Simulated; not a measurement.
# Se7BrRh4, r2SCAN: a self-consistent calculation at fixed positions

Program: an electronic-structure code (development build), plane waves with its own PAW datasets. The cell is a crystal's, with a point defect. It was generated, and needn't be a real material.

## Input

Lengths are in Å, energies in eV and positions fractional. Keys for the starting density, mixing and convergence are left out.

```yaml
crystal:
  lattice:
    - [6.107379, 0.034854, -0.088393]
    - [0.034854, 5.648814, -0.01293]
    - [-0.088393, -0.01293, 5.889224]
  atoms:
    - { symbol: Se, position: [0.408973, 0.400417, 0.363926] }
    - { symbol: Se, position: [0.137998, 0.639793, 0.89736] }
    - { symbol: Se, position: [0.866533, 0.106778, 0.605926] }
    - { symbol: Se, position: [0.61069, 0.858533, 0.129589] }
    - { symbol: Se, position: [0.597801, 0.64292, 0.63204] }
    - { symbol: Se, position: [0.861007, 0.357737, 0.123152] }
    - { symbol: Se, position: [0.13941, 0.860578, 0.346409] }
    - { symbol: Br, position: [0.382615, 0.108816, 0.893722] }
    - { symbol: Rh, position: [0.018222, 0.002207, 0.001657] }
    - { symbol: Rh, position: [0.503499, 0.007041, 0.530286] }
    - { symbol: Rh, position: [0.517842, 0.502932, 0.011429] }
    - { symbol: Rh, position: [0.00937, 0.501466, 0.467654] }
kpoints:
  mp_grid: { grid: [3, 3, 3], shift: [0.0, 0.5, 0.0] }
magnetization:
  spin_polarized: false
scf:
  occupations: { method: fermi_dirac, width: 0.0298 }
  lower_state_search: "off"
hamiltonian:
  pseudopotentials: { kind: paw }
  xc: r2scan
basis:
  ecutwfc: 500
```

## Result

- Free energy: -66800.6037 eV per cell, -5566.7170 eV per atom (its zero depends on the PAW datasets)
- Energy extrapolated to zero smearing: -66800.5934 eV per cell
- Valence electrons: 187
- k-points at the start of the run: 14
- Spin: not polarised

Electrons near each atom are the smooth valence density's integral over a sphere (radii in Å: Se 1.40, Br 1.40, Rh 1.40). The spheres may overlap, only waves up to 11 Å⁻¹ are summed, and the values aren't ionic charges.

| Atom | Electrons |
|---|---|
| Se 1 | 15.38 |
| Se 2 | 15.28 |
| Se 3 | 15.23 |
| Se 4 | 15.41 |
| Se 5 | 15.43 |
| Se 6 | 15.45 |
| Se 7 | 15.39 |
| Br 8 | 6.54 |
| Rh 9 | 16.80 |
| Rh 10 | 16.83 |
| Rh 11 | 16.98 |
| Rh 12 | 16.45 |

Long-wave Fourier components of the smooth valence density, as its integral over the cell times exp(-iG·r), in electrons:

| h k l | d, Å | Re | Im |
|---|---|---|---|
| 1 0 0 | 6.105 | -1.49 | 5.09 |
| 0 0 1 | 5.887 | -2.15 | -12.9 |
| 0 1 0 | 5.649 | -4.95 | 11.8 |
| 1 0 -1 | 4.302 | 10.4 | 1.69 |
| 1 0 1 | 4.177 | 1.83 | -0.31 |
| 1 1 0 | 4.171 | 18.6 | -2.98 |
| 1 -1 0 | 4.122 | -2.68 | 9.59 |
| 0 1 -1 | 4.085 | -0.66 | 0.60 |
| 0 1 1 | 4.067 | -8.36 | 8.95 |
| 1 1 -1 | 3.441 | 21.3 | -5.97 |
| 1 -1 -1 | 3.404 | 22.6 | -3.10 |
| 1 1 1 | 3.366 | 19.1 | -6.16 |
| 1 -1 1 | 3.350 | 5.21 | -0.01 |
| 2 0 0 | 3.053 | 46.4 | -14.9 |

This state isn't known to be the ground state.
